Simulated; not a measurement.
# Yb2P2O8, PBE: a self-consistent calculation at fixed positions

Program: an electronic-structure code (development build), plane waves with its own PAW datasets. The cell matches entry 9001660 of the Crystallography Open Database, at 1.025 times its volume per atom.

## Input

Lengths are in Å, energies in eV and positions fractional. Keys for the starting density, mixing and convergence are left out.

```yaml
crystal:
  lattice:
    - [-3.432641, 3.432641, 3.006466]
    - [3.432641, -3.432641, 3.006466]
    - [3.432641, 3.432641, -3.006466]
  atoms:
    - { symbol: Yb, position: [0.875, 0.125, 0.75] }
    - { symbol: Yb, position: [0.125, 0.875, 0.25] }
    - { symbol: P, position: [0.625, 0.375, 0.25] }
    - { symbol: P, position: [0.375, 0.625, 0.75] }
    - { symbol: O, position: [0.289, 0.215, 0.074] }
    - { symbol: O, position: [0.215, 0.641, 0.926] }
    - { symbol: O, position: [0.641, 0.215, 0.426] }
    - { symbol: O, position: [0.215, 0.289, 0.574] }
    - { symbol: O, position: [0.711, 0.785, 0.926] }
    - { symbol: O, position: [0.785, 0.711, 0.426] }
    - { symbol: O, position: [0.359, 0.785, 0.574] }
    - { symbol: O, position: [0.785, 0.359, 0.074] }
kpoints:
  mp_grid: { grid: [4, 4, 4], shift: [0.0, 0.0, 0.0] }
magnetization:
  spin_polarized: false
scf:
  occupations: { method: fermi_dirac }
  lower_state_search: "off"
hamiltonian:
  pseudopotentials: { kind: paw }
  xc: pbe
basis:
  ecutwfc: 420
```

## Result

- Free energy: -33653.5994 eV per cell, -2804.4666 eV per atom (its zero depends on the PAW datasets)
- Energy extrapolated to zero smearing: -33653.2934 eV per cell
- Valence electrons: 106
- k-points at the start of the run: 13
- Spin: not polarised

Electrons near each atom are the smooth valence density's integral over a sphere (radii in Å: Yb 1.40, P 1.39, O 0.95). The spheres may overlap, only waves up to 11 Å⁻¹ are summed, and the values aren't ionic charges.

| Atom | Electrons |
|---|---|
| Yb 1 | 22.02 |
| Yb 2 | 22.02 |
| P 3 | 9.69 |
| P 4 | 9.69 |
| O 5 | 5.91 |
| O 6 | 5.91 |
| O 7 | 5.91 |
| O 8 | 5.91 |
| O 9 | 5.91 |
| O 10 | 5.91 |
| O 11 | 5.91 |
| O 12 | 5.91 |

Long-wave Fourier components of the smooth valence density, as its integral over the cell times exp(-iG·r), in electrons:

| h k l | d, Å | Re | Im |
|---|---|---|---|
| 1 0 -1 | 4.523 | 19.0 | 0.00 |
| 0 1 0 | 4.523 | 19.0 | 0.00 |
| 0 1 -1 | 4.523 | -19.0 | 0.00 |
| 1 0 0 | 4.523 | 19.0 | 0.00 |
| 1 -1 -1 | 3.433 | 46.7 | 0.00 |
| 1 -1 1 | 3.433 | -46.7 | 0.00 |
| 2 -1 -1 | 2.734 | 10.5 | 0.00 |
| 0 1 1 | 2.734 | 10.5 | 0.00 |
| 0 1 -2 | 2.734 | -10.5 | 0.00 |
| 1 0 1 | 2.734 | -10.5 | 0.00 |
| 1 0 -2 | 2.734 | -10.5 | 0.00 |
| 1 -2 0 | 2.734 | -10.5 | 0.00 |
| 1 -2 1 | 2.734 | -10.5 | 0.00 |
| 2 -1 0 | 2.734 | -10.5 | 0.00 |

This state isn't known to be the ground state.
